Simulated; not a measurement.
# Rh2Te2, LDA: a self-consistent calculation at fixed positions

Program: an electronic-structure code (development build), plane waves with its own PAW datasets. The cell matches entry 9008916 of the Crystallography Open Database, at 1.015 times its volume per atom.

## Input

Lengths are in Å, energies in eV and positions fractional. Keys for the starting density, mixing and convergence are left out.

```yaml
crystal:
  lattice:
    - [4.01024899, 0.0, 0.0]
    - [-2.0051245, 3.47297614, 0.0]
    - [0.0, 0.0, 5.68872414]
  atoms:
    - { symbol: Rh, position: [0.0, 0.0, 0.0], spin: 1, spin_axis: [-0.29141, -0.40178, 0.86813] }
    - { symbol: Rh, position: [0.0, 0.0, 0.5], spin: 1, spin_axis: [0.12169, -0.99252, -0.00957] }
    - { symbol: Te, position: [0.33333, 0.66667, 0.25] }
    - { symbol: Te, position: [0.66666, 0.33333, 0.75] }
kpoints:
  mp_grid: { grid: [5, 5, 3], shift: [0.0, 0.0, 0.0] }
magnetization:
  noncollinear: true
  spin_orbit: false
scf:
  occupations: { method: fermi_dirac, width: 0.1204 }
hamiltonian:
  pseudopotentials: { kind: paw }
  xc: lda
basis:
  ecutwfc: 420
```

## Result

- Free energy: -26212.9802 eV per cell, -6553.2451 eV per atom (its zero depends on the PAW datasets)
- Energy extrapolated to zero smearing: -26212.9071 eV per cell
- Valence electrons: 66
- k-points at the start of the run: 10
- Spin: spinor wavefunctions, with every site's spin moment under 0.01 μB

Electrons near each atom are the smooth valence density's integral over a sphere (radii in Å: Rh 1.40, Te 1.40). The spheres may overlap, only waves up to 11 Å⁻¹ are summed, and the values aren't ionic charges.

| Atom | Electrons |
|---|---|
| Rh 1 | 16.39 |
| Rh 2 | 16.39 |
| Te 3 | 14.21 |
| Te 4 | 14.21 |

Long-wave Fourier components of the smooth valence density, as its integral over the cell times exp(-iG·r), in electrons:

| h k l | d, Å | Re | Im |
|---|---|---|---|
| 1 0 0 | 3.473 | 13.4 | 0.00 |
| 0 1 0 | 3.473 | 13.4 | 0.00 |
| 1 -1 0 | 3.473 | 13.4 | 0.00 |
| 0 1 1 | 2.964 | 16.0 | 0.00 |
| 0 1 -1 | 2.964 | -16.0 | 0.00 |
| 1 0 1 | 2.964 | -16.0 | 0.00 |
| 1 0 -1 | 2.964 | 16.0 | 0.00 |
| 1 -1 1 | 2.964 | 16.0 | 0.00 |
| 1 -1 -1 | 2.964 | -16.0 | 0.00 |
| 0 0 2 | 2.844 | 2.75 | 0.00 |
| 0 1 2 | 2.200 | 22.1 | 0.00 |
| 0 1 -2 | 2.200 | 22.1 | 0.00 |
| 1 0 2 | 2.200 | 22.1 | 0.00 |
| 1 0 -2 | 2.200 | 22.1 | 0.00 |

This state isn't known to be the ground state.
